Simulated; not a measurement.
# Ca10Hg6Bi4S4Br4, PBE: a self-consistent calculation at fixed positions

Program: an electronic-structure code (development build), plane waves with its own PAW datasets. The cell is a stack of two films. It was generated, and needn't be a real material.

## Input

Lengths are in Å, energies in eV and positions fractional. Keys for the starting density, mixing and convergence are left out.

```yaml
crystal:
  lattice:
    - [8.864792, -0.075539, -0.076569]
    - [0.068445, -7.839993, 0.081538]
    - [-0.100902, -0.118587, 11.548703]
  atoms:
    - { symbol: Ca, position: [0.599509, 0.385694, 0.319167] }
    - { symbol: Ca, position: [0.785094, 0.882919, 0.323275] }
    - { symbol: Ca, position: [0.278044, 0.054407, 0.324824] }
    - { symbol: Ca, position: [0.102661, 0.557298, 0.321833] }
    - { symbol: Ca, position: [0.602838, 0.066214, 0.081007] }
    - { symbol: Ca, position: [0.780671, 0.556359, 0.083732] }
    - { symbol: Ca, position: [0.272323, 0.378626, 0.079649] }
    - { symbol: Ca, position: [0.098151, 0.886463, 0.078931] }
    - { symbol: Ca, position: [0.445922, 0.716899, 0.501293] }
    - { symbol: Ca, position: [0.934005, 0.214698, 0.488795] }
    - { symbol: Hg, position: [0.437535, 0.731652, 0.205881] }
    - { symbol: Hg, position: [0.948139, 0.222772, 0.2036] }
    - { symbol: Hg, position: [0.814431, 0.582152, 0.492281] }
    - { symbol: Hg, position: [0.566924, 0.091308, 0.491275] }
    - { symbol: Hg, position: [0.088092, 0.846891, 0.494062] }
    - { symbol: Hg, position: [0.31185, 0.35526, 0.489833] }
    - { symbol: Bi, position: [0.699834, 0.911945, 0.90003] }
    - { symbol: Bi, position: [0.424785, 0.632803, 0.718733] }
    - { symbol: Bi, position: [0.936229, 0.412616, 0.893541] }
    - { symbol: Bi, position: [0.208145, 0.138999, 0.715946] }
    - { symbol: S, position: [0.609264, 0.582745, 0.892302] }
    - { symbol: S, position: [0.524063, 0.976498, 0.712706] }
    - { symbol: S, position: [0.022048, 0.082179, 0.895342] }
    - { symbol: S, position: [0.104779, 0.488101, 0.71035] }
    - { symbol: Br, position: [0.390041, 0.248228, 0.900941] }
    - { symbol: Br, position: [0.750812, 0.306151, 0.71317] }
    - { symbol: Br, position: [0.243999, 0.758983, 0.899746] }
    - { symbol: Br, position: [0.875341, 0.795513, 0.711376] }
kpoints:
  mp_grid: { grid: [2, 3, 2], shift: [0.5, 0.5, 0.0] }
magnetization:
  spin_polarized: false
scf:
  occupations: { method: fermi_dirac, width: 0.0627 }
  lower_state_search: "off"
hamiltonian:
  pseudopotentials: { kind: paw }
  xc: pbe
basis:
  ecutwfc: 420
```

## Result

- Free energy: -165383.6211 eV per cell, -5906.5579 eV per atom (its zero depends on the PAW datasets)
- Energy extrapolated to zero smearing: -165383.5109 eV per cell
- Valence electrons: 332
- k-points at the start of the run: 6
- Spin: not polarised

Electrons near each atom are the smooth valence density's integral over a sphere (radii in Å: Ca 1.40, Hg 1.40, Bi 1.40, S 1.32, Br 1.40). The spheres may overlap, only waves up to 11 Å⁻¹ are summed, and the values aren't ionic charges.

| Atom | Electrons |
|---|---|
| Ca 1 | 8.41 |
| Ca 2 | 8.40 |
| Ca 3 | 8.42 |
| Ca 4 | 8.41 |
| Ca 5 | 8.54 |
| Ca 6 | 8.50 |
| Ca 7 | 8.44 |
| Ca 8 | 8.47 |
| Ca 9 | 8.58 |
| Ca 10 | 8.38 |
| Hg 11 | 18.56 |
| Hg 12 | 18.58 |
| Hg 13 | 18.58 |
| Hg 14 | 18.61 |
| Hg 15 | 18.59 |
| Hg 16 | 18.61 |
| Bi 17 | 12.86 |
| Bi 18 | 12.81 |
| Bi 19 | 12.79 |
| Bi 20 | 12.68 |
| S 21 | 5.29 |
| S 22 | 5.21 |
| S 23 | 5.27 |
| S 24 | 5.14 |
| Br 25 | 6.19 |
| Br 26 | 6.05 |
| Br 27 | 6.13 |
| Br 28 | 6.02 |

Long-wave Fourier components of the smooth valence density, as its integral over the cell times exp(-iG·r), in electrons:

| h k l | d, Å | Re | Im |
|---|---|---|---|
| 0 0 1 | 11.546 | -38.0 | -10.2 |
| 1 0 0 | 8.863 | -0.02 | -3.39 |
| 0 1 0 | 7.838 | -0.57 | -0.44 |
| 1 0 -1 | 7.091 | 2.80 | 14.7 |
| 1 0 1 | 6.971 | 9.34 | 9.07 |
| 0 1 1 | 6.549 | 0.94 | -2.12 |
| 0 1 -1 | 6.423 | 3.33 | 0.93 |
| 1 1 0 | 5.923 | -10.2 | -17.1 |
| 1 -1 0 | 5.821 | -0.17 | 16.1 |
| 0 0 2 | 5.773 | 24.6 | 11.5 |
| 1 1 1 | 5.279 | -2.33 | -35.4 |
| 1 1 -1 | 5.261 | 8.85 | -4.10 |
| 1 -1 -1 | 5.255 | -10.5 | 19.7 |
| 1 -1 1 | 5.142 | 3.13 | 36.5 |

This state isn't known to be the ground state.
